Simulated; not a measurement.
# TbN, PBE +U: a self-consistent calculation at fixed positions

Program: an electronic-structure code (development build), plane waves with its own PAW datasets. The cell is a known structure type with other elements put in, at an estimated volume. It was generated, and needn't be a real material.

## Input

Lengths are in Å, energies in eV and positions fractional. Keys for the starting density, mixing and convergence are left out.

```yaml
crystal:
  lattice:
    - [0.0, 2.40088575, 2.40088575]
    - [2.40088575, 0.0, 2.40088575]
    - [2.40088575, 2.40088575, 0.0]
  atoms:
    - { symbol: Tb, position: [0.0, 0.0, 0.0], spin: 6.0 }
    - { symbol: "N", position: [0.5, 0.5, 0.5] }
kpoints:
  mp_grid: { grid: [6, 6, 6], shift: [0.0, 0.0, 0.0] }
magnetization:
  spin_polarized: true
scf:
  occupations: { method: fermi_dirac, width: 0.0178 }
hamiltonian:
  pseudopotentials: { kind: paw }
  xc: pbe
  hubbard:
    projectors: all-electron-ortho-atomic
    sites: [{ species: Tb, l: f, u_eff: 6.3 }]
basis:
  ecutwfc: 420
```

## Result

- Free energy: -10330.4083 eV per cell, -5165.2041 eV per atom (its zero depends on the PAW datasets)
- Energy extrapolated to zero smearing: -10330.4082 eV per cell
- Valence electrons: 24
- k-points at the start of the run: 16
- Spin: collinear
- Total spin moment of the cell: about 6.0 μB

Electrons near each atom are the smooth valence density's integral over a sphere (radii in Å: Tb 1.40, N 1.02). The spheres may overlap, only waves up to 11 Å⁻¹ are summed, and the values aren't ionic charges. The spin moments are the program's own, from other spheres that don't overlap.

| Atom | Electrons | Spin moment, μB |
|---|---|---|
| Tb 1 | 16.99 | 5.94 |
| N 2 | 4.91 | -0.11 |

Eigenvalues of the Hubbard occupation matrices (spin up; spin down):

- Tb 1 4f: 1.00 1.00 1.00 1.00 1.00 1.00 1.00; 0.00 0.00 0.00 0.01 0.01 0.01 0.99

Long-wave Fourier components of the smooth valence density, as its integral over the cell times exp(-iG·r), in electrons:

| h k l | d, Å | Re | Im |
|---|---|---|---|
| 0 0 1 | 2.772 | 7.54 | 0.00 |
| 0 1 0 | 2.772 | 7.54 | 0.00 |
| 1 0 0 | 2.772 | 7.54 | 0.00 |
| 1 1 1 | 2.772 | 7.54 | 0.00 |
| 0 1 1 | 2.401 | 12.2 | 0.00 |
| 1 0 1 | 2.401 | 12.2 | 0.00 |
| 1 1 0 | 2.401 | 12.2 | 0.00 |
| 0 1 -1 | 1.698 | 7.28 | 0.00 |
| 1 0 -1 | 1.698 | 7.28 | 0.00 |
| 1 1 2 | 1.698 | 7.28 | 0.00 |
| 1 2 1 | 1.698 | 7.28 | 0.00 |
| 1 -1 0 | 1.698 | 7.28 | 0.00 |
| 2 1 1 | 1.698 | 7.28 | 0.00 |
| 0 1 2 | 1.448 | 3.36 | 0.00 |

This state isn't known to be the ground state. An open f shell has many self-consistent states, and a run often ends in a higher one.
